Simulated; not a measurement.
# Ca2IP, r2SCAN: a self-consistent calculation at fixed positions

Program: an electronic-structure code (development build), plane waves with its own PAW datasets. The cell matches entry 1538036 of the Crystallography Open Database, at 1.043 times its volume per atom.

## Input

Lengths are in Å, energies in eV and positions fractional. Keys for the starting density, mixing and convergence are left out.

```yaml
crystal:
  lattice:
    - [4.370509, 0.0, 0.0]
    - [-2.185255, 3.784973, 0.0]
    - [-2.185255, 1.261658, 7.500514]
  atoms:
    - { symbol: Ca, position: [0.2297, 0.7703, 0.6891] }
    - { symbol: Ca, position: [0.7703, 0.2297, 0.3109] }
    - { symbol: I, position: [0.0, 0.0, 0.0] }
    - { symbol: P, position: [0.5, 0.5, 0.5] }
kpoints:
  mp_grid: { grid: [5, 5, 3], shift: [0.5, 0.5, 0.5] }
magnetization:
  spin_polarized: false
scf:
  occupations: { method: fermi_dirac }
  lower_state_search: "off"
hamiltonian:
  pseudopotentials: { kind: paw }
  xc: r2scan
basis:
  ecutwfc: 500
```

## Result

- Free energy: -11937.0760 eV per cell, -2984.2690 eV per atom (its zero depends on the PAW datasets)
- Energy extrapolated to zero smearing: -11937.0760 eV per cell
- Valence electrons: 42
- k-points at the start of the run: 24
- Spin: not polarised

Electrons near each atom are the smooth valence density's integral over a sphere (radii in Å: Ca 1.40, I 1.40, P 1.39). The spheres may overlap, only waves up to 11 Å⁻¹ are summed, and the values aren't ionic charges.

| Atom | Electrons |
|---|---|
| Ca 1 | 8.38 |
| Ca 2 | 8.38 |
| I 3 | 15.15 |
| P 4 | 4.54 |

Long-wave Fourier components of the smooth valence density, as its integral over the cell times exp(-iG·r), in electrons:

| h k l | d, Å | Re | Im |
|---|---|---|---|
| 0 0 1 | 7.500 | 4.35 | 0.00 |
| 0 0 2 | 3.750 | 5.42 | 0.00 |
| 0 1 0 | 3.732 | 10.8 | 0.00 |
| 1 -1 -1 | 3.732 | 10.8 | 0.00 |
| 1 0 0 | 3.732 | 10.8 | 0.00 |
| 0 1 1 | 3.587 | 1.98 | 0.00 |
| 1 -1 0 | 3.587 | 1.98 | 0.00 |
| 1 0 -1 | 3.587 | 1.98 | 0.00 |
| 0 1 -1 | 3.140 | 22.7 | 0.00 |
| 1 -1 -2 | 3.140 | 22.7 | 0.00 |
| 1 0 1 | 3.140 | 22.7 | 0.00 |
| 0 1 2 | 2.897 | 14.7 | 0.00 |
| 1 0 -2 | 2.897 | 14.7 | 0.00 |
| 1 -1 1 | 2.897 | 14.7 | 0.00 |

This state isn't known to be the ground state.
